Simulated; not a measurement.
# Hf2RhS2, PBE: a self-consistent calculation at fixed positions

Program: an electronic-structure code (development build), plane waves with its own PAW datasets. The cell is a known structure type with other elements put in, then strained and with its atoms displaced. It was generated, and needn't be a real material.

## Input

Lengths are in Å, energies in eV and positions fractional. Keys for the starting density, mixing and convergence are left out.

```yaml
crystal:
  lattice:
    - [0.000288, -0.002218, 3.110642]
    - [4.074462, -3.072825, 1.557884]
    - [4.072408, 3.070489, -1.557132]
  atoms:
    - { symbol: Hf, position: [0.496158, 0.703439, 0.689881] }
    - { symbol: Hf, position: [0.488344, 0.305535, 0.315716] }
    - { symbol: Rh, position: [0.999786, 0.979754, 0.01197] }
    - { symbol: S, position: [0.70616, 0.785325, 0.214784] }
    - { symbol: S, position: [0.284623, 0.20217, 0.789614] }
kpoints:
  mp_grid: { grid: [6, 4, 4], shift: [0.5, 0.5, 0.0] }
magnetization:
  spin_polarized: false
scf:
  occupations: { method: fermi_dirac }
  lower_state_search: "off"
hamiltonian:
  pseudopotentials: { kind: paw }
  xc: pbe
basis:
  ecutwfc: 420
```

## Result

- Free energy: -39648.6755 eV per cell, -7929.7351 eV per atom (its zero depends on the PAW datasets)
- Energy extrapolated to zero smearing: -39648.6259 eV per cell
- Valence electrons: 81
- k-points at the start of the run: 48
- Spin: not polarised

Electrons near each atom are the smooth valence density's integral over a sphere (radii in Å: Hf 1.40, Rh 1.40, S 1.32). The spheres may overlap, only waves up to 11 Å⁻¹ are summed, and the values aren't ionic charges.

| Atom | Electrons |
|---|---|
| Hf 1 | 24.01 |
| Hf 2 | 23.99 |
| Rh 3 | 18.06 |
| S 4 | 6.65 |
| S 5 | 6.24 |

Long-wave Fourier components of the smooth valence density, as its integral over the cell times exp(-iG·r), in electrons:

| h k l | d, Å | Re | Im |
|---|---|---|---|
| 0 1 0 | 4.905 | 2.44 | 2.28 |
| 0 0 1 | 4.903 | -0.78 | -0.79 |
| 0 1 1 | 4.073 | -10.2 | 2.30 |
| 0 1 -1 | 3.071 | 41.3 | 1.57 |
| 1 1 0 | 2.906 | 15.4 | 1.21 |
| 1 0 -1 | 2.906 | 19.3 | 1.52 |
| 1 1 -1 | 2.777 | -23.9 | 0.71 |
| 1 0 0 | 2.773 | -23.8 | -1.60 |
| 0 2 1 | 2.484 | 35.5 | -0.27 |
| 0 1 2 | 2.483 | 36.5 | -1.91 |
| 0 2 0 | 2.453 | -18.3 | 3.37 |
| 0 0 2 | 2.451 | -15.3 | -0.52 |
| 1 2 0 | 2.295 | 29.8 | 1.80 |
| 1 0 -2 | 2.294 | 26.5 | 2.81 |

This state isn't known to be the ground state.
